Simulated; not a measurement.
# Sr2SbMnO6, r2SCAN: a self-consistent calculation at fixed positions

Program: an electronic-structure code (development build), plane waves with its own PAW datasets. The cell is strained, with displaced atoms. It was generated, and needn't be a real material.

## Input

Lengths are in Å, energies in eV and positions fractional. Keys for the starting density, mixing and convergence are left out.

```yaml
crystal:
  lattice:
    - [0.068888, 5.776397, -0.011884]
    - [5.580565, 0.068888, 0.060187]
    - [2.780948, 2.931287, -3.951186]
  atoms:
    - { symbol: Sr, position: [0.258619, 0.744405, 0.475692] }
    - { symbol: Sr, position: [0.764634, 0.261665, 0.496419] }
    - { symbol: Sb, position: [0.02282, 0.987028, 0.963756] }
    - { symbol: Mn, position: [0.489394, 0.474257, 0.054992] }
    - { symbol: O, position: [0.765339, 0.729933, 0.469119] }
    - { symbol: O, position: [0.225331, 0.23614, 0.540408] }
    - { symbol: O, position: [0.238738, 0.204312, 0.001474] }
    - { symbol: O, position: [0.276632, 0.768151, 0.948672] }
    - { symbol: O, position: [0.749232, 0.759308, 0.980221] }
    - { symbol: O, position: [0.763118, 0.266146, 0.956693] }
kpoints:
  mp_grid: { grid: [4, 4, 5], shift: [0.5, 0.0, 0.0] }
magnetization:
  spin_polarized: false
scf:
  occupations: { method: fermi_dirac }
  lower_state_search: "off"
hamiltonian:
  pseudopotentials: { kind: paw }
  xc: r2scan
basis:
  ecutwfc: 500
```

## Result

- Free energy: -20928.7199 eV per cell, -2092.8720 eV per atom (its zero depends on the PAW datasets)
- Energy extrapolated to zero smearing: -20928.5617 eV per cell
- Valence electrons: 86
- k-points at the start of the run: 40
- Spin: not polarised

Electrons near each atom are the smooth valence density's integral over a sphere (radii in Å: Sr 1.40, Sb 1.40, Mn 1.40, O 0.95). The spheres may overlap, only waves up to 11 Å⁻¹ are summed, and the values aren't ionic charges.

| Atom | Electrons |
|---|---|
| Sr 1 | 8.01 |
| Sr 2 | 8.02 |
| Sb 3 | 14.70 |
| Mn 4 | 14.78 |
| O 5 | 5.70 |
| O 6 | 6.00 |
| O 7 | 5.76 |
| O 8 | 5.80 |
| O 9 | 5.77 |
| O 10 | 5.70 |

Long-wave Fourier components of the smooth valence density, as the integral over the cell of the density times exp(-iG·r), in electrons:

| h k l | d, Å | Re | Im |
|---|---|---|---|
| 1 0 1 | 4.683 | -1.27 | 4.13 |
| 1 0 0 | 4.662 | 0.34 | -2.30 |
| 0 1 0 | 4.614 | 0.01 | -0.85 |
| 0 1 1 | 4.520 | 3.73 | 5.97 |
| 1 1 1 | 4.062 | 20.6 | 0.02 |
| 0 0 1 | 3.975 | 19.3 | 1.23 |
| 1 -1 0 | 3.964 | 19.9 | -4.21 |
| 2 0 1 | 2.888 | 18.2 | -4.52 |
| 1 1 0 | 2.859 | 18.0 | -3.58 |
| 1 -1 1 | 2.833 | 17.3 | -5.64 |
| 1 1 2 | 2.823 | 16.4 | -0.45 |
| 0 2 1 | 2.789 | 17.3 | 1.80 |
| 1 -1 -1 | 2.781 | 17.4 | -0.42 |
| 2 1 1 | 2.467 | -4.45 | 0.32 |

This state isn't known to be the ground state. Spin polarisation was switched off, and a magnetic state may lie much lower.
